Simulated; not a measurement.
# Mo2B4, r2SCAN: a self-consistent calculation at fixed positions

Program: an electronic-structure code (development build), plane waves with its own PAW datasets. The cell is a slab in vacuum. It was generated, and needn't be a real material.

## Input

Lengths are in Å, energies in eV and positions fractional. Keys for the starting density, mixing and convergence are left out.

```yaml
crystal:
  lattice:
    - [2.993314, 0.0, 0.0]
    - [-0.006544, 3.066224, 0.0]
    - [0.0, 0.0, 15.480999]
  atoms:
    - { symbol: Mo, position: [0.604536, 0.999023, 0.146898] }
    - { symbol: Mo, position: [0.092352, 0.009482, 0.312769] }
    - { symbol: B, position: [0.590527, 0.486559, 0.028384] }
    - { symbol: B, position: [0.069377, 0.523838, 0.199491] }
    - { symbol: B, position: [0.058341, 0.511342, 0.084918] }
    - { symbol: B, position: [0.585247, 0.481498, 0.253427] }
kpoints:
  mp_grid: { grid: [6, 6, 1], shift: [0.5, 0.0, 0.0] }
magnetization:
  spin_polarized: false
scf:
  occupations: { method: cold, width: 0.1487 }
  lower_state_search: "off"
hamiltonian:
  pseudopotentials: { kind: paw }
  xc: r2scan
basis:
  ecutwfc: 500
```

## Result

- Free energy: -10558.7371 eV per cell, -1759.7895 eV per atom (its zero depends on the PAW datasets)
- Energy extrapolated to zero smearing: -10558.7358 eV per cell
- Valence electrons: 40
- k-points at the start of the run: 18
- Spin: not polarised

Electrons near each atom are the smooth valence density's integral over a sphere (radii in Å: Mo 1.40, B 1.15). The spheres may overlap, only waves up to 11 Å⁻¹ are summed, and the values aren't ionic charges.

| Atom | Electrons |
|---|---|
| Mo 1 | 13.31 |
| Mo 2 | 12.73 |
| B 3 | 2.77 |
| B 4 | 3.73 |
| B 5 | 3.44 |
| B 6 | 3.53 |

Long-wave Fourier components of the smooth valence density, as the integral over the cell of the density times exp(-iG·r), in electrons:

| h k l | d, Å | Re | Im |
|---|---|---|---|
| 0 0 1 | 15.481 | 9.21 | -31.1 |
| 0 0 2 | 7.740 | -13.4 | -7.90 |
| 0 0 3 | 5.160 | 0.13 | 0.43 |
| 0 0 4 | 3.870 | -5.26 | -5.90 |
| 0 0 5 | 3.096 | -7.45 | 7.61 |
| 0 1 0 | 3.066 | 9.98 | -0.38 |
| 0 1 1 | 3.008 | -1.33 | -9.25 |
| 0 1 -1 | 3.008 | -0.68 | 9.79 |
| 1 0 0 | 2.993 | 0.60 | 0.90 |
| 1 0 1 | 2.939 | -5.34 | 2.90 |
| 1 0 -1 | 2.939 | -5.32 | 5.76 |
| 0 1 2 | 2.851 | -6.02 | 0.50 |
| 0 1 -2 | 2.851 | -7.08 | 0.01 |
| 1 0 2 | 2.792 | 3.63 | 9.79 |

This state isn't known to be the ground state.
